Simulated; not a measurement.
# SrFe2As2, PBE: a self-consistent calculation at fixed positions

Program: an electronic-structure code (development build), plane waves with its own PAW datasets. The cell is a known structure type with other elements put in, then strained and with its atoms displaced. It was generated, and needn't be a real material.

## Input

Lengths are in Å, energies in eV and positions fractional. Keys for the starting density, mixing and convergence are left out.

```yaml
crystal:
  lattice:
    - [-2.746717, 2.729758, -0.006205]
    - [-0.0094, 2.706653, 6.024016]
    - [2.736002, 2.718933, -0.009929]
  atoms:
    - { symbol: Sr, position: [0.996899, 0.999725, 0.003912] }
    - { symbol: Fe, position: [0.733527, 0.517109, 0.244484] }
    - { symbol: Fe, position: [0.268798, 0.493584, 0.753264] }
    - { symbol: As, position: [0.631986, 0.731212, 0.611938] }
    - { symbol: As, position: [0.378487, 0.264092, 0.338155] }
kpoints:
  mp_grid: { grid: [5, 3, 5], shift: [0.0, 0.5, 0.0] }
magnetization:
  spin_polarized: false
scf:
  occupations: { method: fermi_dirac }
  lower_state_search: "off"
hamiltonian:
  pseudopotentials: { kind: paw }
  xc: pbe
basis:
  ecutwfc: 420
```

## Result

- Free energy: -22219.6402 eV per cell, -4443.9280 eV per atom (its zero depends on the PAW datasets)
- Energy extrapolated to zero smearing: -22219.5476 eV per cell
- Valence electrons: 72
- k-points at the start of the run: 38
- Spin: not polarised

Electrons near each atom are the smooth valence density's integral over a sphere (radii in Å: Sr 1.40, Fe 1.40, As 1.40). The spheres may overlap, only waves up to 11 Å⁻¹ are summed, and the values aren't ionic charges.

| Atom | Electrons |
|---|---|
| Sr 1 | 8.10 |
| Fe 2 | 15.94 |
| Fe 3 | 15.92 |
| As 4 | 14.45 |
| As 5 | 14.36 |

Long-wave Fourier components of the smooth valence density, as its integral over the cell times exp(-iG·r), in electrons:

| h k l | d, Å | Re | Im |
|---|---|---|---|
| 0 1 0 | 6.032 | -24.0 | 0.95 |
| 1 0 0 | 3.691 | -13.0 | 0.66 |
| 1 1 0 | 3.684 | -7.81 | 0.35 |
| 0 0 1 | 3.679 | -8.16 | -2.45 |
| 0 1 1 | 3.668 | -8.40 | -2.82 |
| 0 2 0 | 3.016 | 7.43 | -2.11 |
| 1 -1 0 | 2.794 | 23.2 | -0.53 |
| 0 1 -1 | 2.791 | 17.5 | -2.02 |
| 1 2 0 | 2.785 | 20.8 | -0.01 |
| 0 2 1 | 2.776 | 16.4 | 2.88 |
| 1 0 -1 | 2.741 | 1.08 | -3.10 |
| 1 1 1 | 2.724 | 1.22 | 3.35 |
| 1 1 -1 | 2.497 | 21.0 | -0.29 |
| 1 -1 -1 | 2.494 | 23.0 | 0.69 |

This state isn't known to be the ground state.
